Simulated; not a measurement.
# Pt4La2, r2SCANh: a self-consistent calculation at fixed positions

Program: an electronic-structure code (development build), plane waves with its own PAW datasets. The cell is a known structure type with other elements put in, at an estimated volume. It was generated, and needn't be a real material.

## Input

Lengths are in Å, energies in eV and positions fractional. Keys for the starting density, mixing and convergence are left out.

```yaml
crystal:
  lattice:
    - [0.0, 3.842391, 3.842391]
    - [3.842391, 0.0, 3.842391]
    - [3.842391, 3.842391, 0.0]
  atoms:
    - { symbol: Pt, position: [0.625, 0.625, 0.625] }
    - { symbol: Pt, position: [0.125, 0.625, 0.625] }
    - { symbol: Pt, position: [0.625, 0.625, 0.125] }
    - { symbol: Pt, position: [0.625, 0.125, 0.625] }
    - { symbol: La, position: [0.0, 0.0, 0.0] }
    - { symbol: La, position: [0.25, 0.25, 0.25] }
kpoints:
  mp_grid: { grid: [2, 2, 2], shift: [0, 0, 0] }
magnetization:
  spin_polarized: false
scf:
  occupations: { method: fermi_dirac }
hamiltonian:
  pseudopotentials: { kind: paw }
  xc: r2scanh
basis:
  ecutwfc: 500
```

## Result

The hybrid ran on the mesh above. Its free energy and density were then corrected to a 4×4×4 mesh, by adding the change that an r2SCAN run showed between the two meshes.

- Free energy: -62677.3985 eV per cell, -10446.2331 eV per atom (its zero depends on the PAW datasets)
- Valence electrons: 94
- k-points at the start of the run: 3
- Spin: not polarised

Electrons near each atom are the smooth valence density's integral over a sphere (radii in Å: Pt 1.40, La 1.40). The spheres may overlap, only waves up to 11 Å⁻¹ are summed, and the values aren't ionic charges.

| Atom | Electrons |
|---|---|
| Pt 1 | 17.22 |
| Pt 2 | 17.22 |
| Pt 3 | 17.22 |
| Pt 4 | 17.22 |
| La 5 | 8.31 |
| La 6 | 8.31 |

Long-wave Fourier components of the smooth valence density, as its integral over the cell times exp(-iG·r), in electrons:

| h k l | d, Å | Re | Im |
|---|---|---|---|
| 0 1 0 | 4.437 | -13.5 | 13.5 |
| 1 0 0 | 4.437 | -13.5 | 13.5 |
| 0 0 1 | 4.437 | -13.5 | 13.5 |
| 1 1 1 | 4.437 | -13.5 | -13.5 |
| 1 2 1 | 2.717 | 6.41 | 0.00 |
| 2 1 1 | 2.717 | 6.41 | 0.00 |
| 0 1 -1 | 2.717 | 6.41 | 0.00 |
| 1 0 -1 | 2.717 | 6.41 | 0.00 |
| 1 -1 0 | 2.717 | 6.41 | 0.00 |
| 1 1 2 | 2.717 | 6.41 | 0.00 |
| 1 2 0 | 2.317 | 13.7 | 13.7 |
| 2 1 0 | 2.317 | 13.7 | 13.7 |
| 0 2 1 | 2.317 | 13.7 | 13.7 |
| 1 1 -1 | 2.317 | 13.7 | -13.7 |

This state isn't known to be the ground state.
